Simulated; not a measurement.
# Pb2Tl4Zr2S8, PBE: a self-consistent calculation at fixed positions

Program: an electronic-structure code (development build), plane waves with its own PAW datasets. The cell is strained, with displaced atoms. It was generated, and needn't be a real material.

## Input

Lengths are in Å, energies in eV and positions fractional. Keys for the starting density, mixing and convergence are left out.

```yaml
crystal:
  lattice:
    - [0.010168, 8.193968, -0.019037]
    - [7.718941, -4.087418, 0.008765]
    - [2.207999, 0.01752, -6.377708]
  atoms:
    - { symbol: Pb, position: [0.583641, 0.015229, 0.747737] }
    - { symbol: Pb, position: [0.371934, 0.99364, 0.259138] }
    - { symbol: Tl, position: [0.545595, 0.446663, 0.775796] }
    - { symbol: Tl, position: [0.166982, 0.51023, 0.729545] }
    - { symbol: Tl, position: [0.384015, 0.505736, 0.260245] }
    - { symbol: Tl, position: [0.898157, 0.482716, 0.228114] }
    - { symbol: Zr, position: [0.129051, 0.998222, 0.770834] }
    - { symbol: Zr, position: [0.886488, 0.006013, 0.289307] }
    - { symbol: S, position: [0.243235, 0.242065, 0.93849] }
    - { symbol: S, position: [0.018366, 0.803614, 0.472006] }
    - { symbol: S, position: [0.791562, 0.809722, 0.998476] }
    - { symbol: S, position: [0.004587, 0.220145, 0.494739] }
    - { symbol: S, position: [0.488003, 0.254187, 0.513932] }
    - { symbol: S, position: [0.213583, 0.736177, 0.938835] }
    - { symbol: S, position: [0.478851, 0.754045, 0.52528] }
    - { symbol: S, position: [0.811467, 0.235393, 0.076802] }
kpoints:
  mp_grid: { grid: [3, 3, 3], shift: [0.0, 0.5, 0.0] }
magnetization:
  spin_polarized: false
scf:
  occupations: { method: fermi_dirac }
  lower_state_search: "off"
hamiltonian:
  pseudopotentials: { kind: paw }
  xc: pbe
basis:
  ecutwfc: 420
```

## Result

- Free energy: -85182.3115 eV per cell, -5323.8945 eV per atom (its zero depends on the PAW datasets)
- Energy extrapolated to zero smearing: -85182.3028 eV per cell
- Valence electrons: 152
- k-points at the start of the run: 14
- Spin: not polarised

Electrons near each atom are the smooth valence density's integral over a sphere (radii in Å: Pb 1.40, Tl 1.40, Zr 1.40, S 1.32). The spheres may overlap, only waves up to 11 Å⁻¹ are summed, and the values aren't ionic charges.

| Atom | Electrons |
|---|---|
| Pb 1 | 11.89 |
| Pb 2 | 11.88 |
| Tl 3 | 11.43 |
| Tl 4 | 11.37 |
| Tl 5 | 11.20 |
| Tl 6 | 11.31 |
| Zr 7 | 9.82 |
| Zr 8 | 9.89 |
| S 9 | 5.54 |
| S 10 | 5.32 |
| S 11 | 5.23 |
| S 12 | 5.34 |
| S 13 | 5.32 |
| S 14 | 5.34 |
| S 15 | 5.33 |
| S 16 | 5.41 |

Long-wave Fourier components of the smooth valence density, as its integral over the cell times exp(-iG·r), in electrons:

| h k l | d, Å | Re | Im |
|---|---|---|---|
| 0 1 0 | 7.299 | 4.94 | -5.31 |
| 1 0 0 | 7.148 | -3.88 | -12.9 |
| 1 -1 0 | 7.143 | -1.50 | 3.26 |
| 0 0 1 | 6.377 | -1.92 | 1.84 |
| 0 1 1 | 5.842 | -2.23 | 0.08 |
| 1 0 1 | 5.202 | 12.4 | -7.39 |
| 1 -1 -1 | 5.175 | -0.58 | -6.68 |
| 1 -1 1 | 4.426 | -0.61 | -0.03 |
| 1 0 -1 | 4.412 | -5.82 | 11.3 |
| 1 1 0 | 4.185 | 5.72 | 7.53 |
| 1 -2 0 | 4.182 | -2.90 | -4.30 |
| 0 1 -1 | 4.173 | -3.78 | -0.38 |
| 2 -1 0 | 4.097 | -1.67 | 0.72 |
| 1 1 1 | 4.069 | -13.4 | -0.83 |

This state isn't known to be the ground state.
